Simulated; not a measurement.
# Sb2Eu2Mn2F2, PBE: a self-consistent calculation at fixed positions

Program: an electronic-structure code (development build), plane waves with its own PAW datasets. The cell is strained, with displaced atoms. It was generated, and needn't be a real material.

## Input

Lengths are in Å, energies in eV and positions fractional. Keys for the starting density, mixing and convergence are left out.

```yaml
crystal:
  lattice:
    - [4.253794, -0.058409, -0.075662]
    - [-0.058409, 4.200108, 0.042572]
    - [-0.165563, 0.093156, 9.046432]
  atoms:
    - { symbol: Sb, position: [0.0088, 0.502723, 0.317574] }
    - { symbol: Sb, position: [0.500138, 0.006083, 0.684421] }
    - { symbol: Eu, position: [0.489514, 0.99732, 0.146247] }
    - { symbol: Eu, position: [0.995855, 0.502388, 0.857685] }
    - { symbol: Mn, position: [0.998227, 0.988708, 0.499515] }
    - { symbol: Mn, position: [0.486524, 0.502035, 0.494387] }
    - { symbol: F, position: [0.502696, 0.502979, 0.008682] }
    - { symbol: F, position: [0.004084, 0.009753, 0.010159] }
kpoints:
  mp_grid: { grid: [4, 4, 2], shift: [0.0, 0.5, 0.0] }
magnetization:
  spin_polarized: false
scf:
  occupations: { method: fermi_dirac }
  lower_state_search: "off"
hamiltonian:
  pseudopotentials: { kind: paw }
  xc: pbe
basis:
  ecutwfc: 420
```

## Result

- Free energy: -39908.6802 eV per cell, -4988.5850 eV per atom (its zero depends on the PAW datasets)
- Energy extrapolated to zero smearing: -39907.6734 eV per cell
- Valence electrons: 108
- k-points at the start of the run: 16
- Spin: not polarised

Electrons near each atom are the smooth valence density's integral over a sphere (radii in Å: Sb 1.40, Eu 1.40, Mn 1.40, F 0.96). The spheres may overlap, only waves up to 11 Å⁻¹ are summed, and the values aren't ionic charges.

| Atom | Electrons |
|---|---|
| Sb 1 | 13.31 |
| Sb 2 | 13.26 |
| Eu 3 | 14.72 |
| Eu 4 | 14.70 |
| Mn 5 | 14.32 |
| Mn 6 | 14.34 |
| F 7 | 6.72 |
| F 8 | 6.72 |

Long-wave Fourier components of the smooth valence density, as its integral over the cell times exp(-iG·r), in electrons:

| h k l | d, Å | Re | Im |
|---|---|---|---|
| 0 0 1 | 9.041 | -7.22 | -1.53 |
| 0 0 2 | 4.520 | 15.8 | -0.17 |
| 1 0 0 | 4.250 | 0.04 | -2.06 |
| 0 1 0 | 4.198 | -0.05 | 0.93 |
| 1 0 -1 | 3.901 | 1.51 | 1.63 |
| 0 1 1 | 3.837 | 0.46 | 0.54 |
| 1 0 1 | 3.795 | -1.36 | -0.03 |
| 0 1 -1 | 3.779 | -0.63 | -2.39 |
| 1 0 -2 | 3.153 | 1.16 | -32.8 |
| 0 1 2 | 3.107 | -1.07 | -32.9 |
| 0 1 -2 | 3.046 | -0.26 | 33.7 |
| 1 0 2 | 3.043 | 0.26 | 31.0 |
| 1 -1 0 | 3.028 | -5.58 | -0.27 |
| 0 0 3 | 3.014 | -10.7 | -2.81 |

This state isn't known to be the ground state.
